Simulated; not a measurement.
# H2, BLYP: a self-consistent calculation at fixed positions

Program: an electronic-structure code (development build), plane waves with its own PAW datasets. The cell is a known structure type with other elements put in, at an estimated volume. It was generated, and needn't be a real material.

## Input

Lengths are in Å, energies in eV and positions fractional. Keys for the starting density, mixing and convergence are left out.

```yaml
crystal:
  lattice:
    - [1.898426, 0.0, 0.0]
    - [-0.949213, 1.644086, 0.0]
    - [0.0, 0.0, 3.063699]
  atoms:
    - { symbol: H, position: [0.3333, 0.6667, 0.25] }
    - { symbol: H, position: [0.6666, 0.3333, 0.75] }
kpoints:
  mp_grid: { grid: [11, 11, 6], shift: [0.0, 0.0, 0.5] }
magnetization:
  spin_polarized: false
scf:
  occupations: { method: gaussian, width: 0.0229 }
  lower_state_search: "off"
hamiltonian:
  pseudopotentials: { kind: paw }
  xc: blyp
basis:
  ecutwfc: 420
```

## Result

- Free energy: -28.4994 eV per cell, -14.2497 eV per atom (its zero depends on the PAW datasets)
- Energy extrapolated to zero smearing: -28.4992 eV per cell
- Valence electrons: 2
- k-points at the start of the run: 108
- Spin: not polarised

Electrons near each atom are the smooth valence density's integral over a sphere (radii in Å: H 0.66). The spheres may overlap, only waves up to 11 Å⁻¹ are summed, and the values aren't ionic charges.

| Atom | Electrons |
|---|---|
| H 1 | 0.46 |
| H 2 | 0.46 |

Long-wave Fourier components of the smooth valence density, as its integral over the cell times exp(-iG·r), in electrons:

| h k l | d, Å | Re | Im |
|---|---|---|---|
| 0 1 0 | 1.644 | -0.22 | 0.00 |
| 1 0 0 | 1.644 | -0.22 | 0.00 |
| 1 -1 0 | 1.644 | -0.22 | 0.00 |
| 0 0 2 | 1.532 | -0.37 | 0.00 |
| 0 1 1 | 1.449 | 0.28 | 0.00 |
| 0 1 -1 | 1.449 | -0.28 | 0.00 |
| 1 0 1 | 1.449 | -0.28 | 0.00 |
| 1 0 -1 | 1.449 | 0.28 | 0.00 |
| 1 -1 1 | 1.449 | 0.28 | 0.00 |
| 1 -1 -1 | 1.449 | -0.28 | 0.00 |
| 0 1 2 | 1.121 | 0.08 | 0.00 |
| 0 1 -2 | 1.121 | 0.08 | 0.00 |
| 1 0 2 | 1.121 | 0.08 | 0.00 |
| 1 0 -2 | 1.121 | 0.08 | 0.00 |

This state isn't known to be the ground state.
